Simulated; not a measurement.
# KO6, r2SCAN: a self-consistent calculation at fixed positions

Program: an electronic-structure code (development build), plane waves with its own PAW datasets. The system is an isolated atom, molecule or cluster in a periodic box.

## Input

Lengths are in Å, energies in eV and positions fractional. Keys for the starting density, mixing and convergence are left out.

```yaml
crystal:
  lattice:
    - [11.890993, 0.0, 0.0]
    - [0.0, 11.409863, 0.0]
    - [0.0, 0.0, 11.406864]
  atoms:
    - { symbol: K, position: [0.504890519, 0.508454158, 0.498315083] }
    - { symbol: O, position: [0.500436406, 0.317148774, 0.570114467] }
    - { symbol: O, position: [0.454219317, 0.591623114, 0.682767839] }
    - { symbol: O, position: [0.520463634, 0.682851226, 0.422922523] }
    - { symbol: O, position: [0.558149739, 0.419686717, 0.317232161] }
    - { symbol: O, position: [0.304316398, 0.496217001, 0.448187644] }
    - { symbol: O, position: [0.695683602, 0.508183639, 0.54957057] }
kpoints:
  mp_grid: { grid: [1, 1, 1], shift: [0.0, 0.0, 0.0] }
magnetization:
  spin_polarized: false
scf:
  occupations: { method: fermi_dirac }
  lower_state_search: "off"
hamiltonian:
  pseudopotentials: { kind: paw }
  xc: r2scan
total_charge: -1
basis:
  ecutwfc: 500
```

## Result

- Free energy: -4921.2277 eV per cell, -703.0325 eV per atom (its zero depends on the PAW datasets)
- Energy extrapolated to zero smearing: -4920.6133 eV per cell
- Valence electrons: 46
- k-points at the start of the run: 1
- Spin: not polarised

Electrons near each atom are the smooth valence density's integral over a sphere (radii in Å: K 1.40, O 0.95). The spheres may overlap, only waves up to 11 Å⁻¹ are summed, and the values aren't ionic charges.

| Atom | Electrons |
|---|---|
| K 1 | 8.11 |
| O 2 | 5.15 |
| O 3 | 5.15 |
| O 4 | 5.18 |
| O 5 | 5.15 |
| O 6 | 5.15 |
| O 7 | 5.15 |

Long-wave Fourier components of the smooth valence density, as its integral over the cell times exp(-iG·r), in electrons:

| h k l | d, Å | Re | Im |
|---|---|---|---|
| 1 0 0 | 11.891 | -35.9 | 1.49 |
| 0 1 0 | 11.410 | -35.6 | 0.98 |
| 0 0 1 | 11.407 | -35.5 | -0.40 |
| 1 1 0 | 8.233 | 27.0 | -1.84 |
| 1 -1 0 | 8.233 | 25.4 | -0.14 |
| 1 0 1 | 8.232 | 27.0 | -0.94 |
| 1 0 -1 | 8.232 | 26.4 | -1.31 |
| 0 1 1 | 8.067 | 26.6 | -0.17 |
| 0 1 -1 | 8.067 | 28.3 | -1.08 |
| 1 1 1 | 6.676 | -18.1 | 1.10 |
| 1 1 -1 | 6.676 | -19.8 | 1.26 |
| 1 -1 1 | 6.676 | -19.5 | -0.23 |
| 1 -1 -1 | 6.676 | -19.3 | 0.65 |
| 2 0 0 | 5.946 | 18.5 | -2.60 |

This state isn't known to be the ground state.
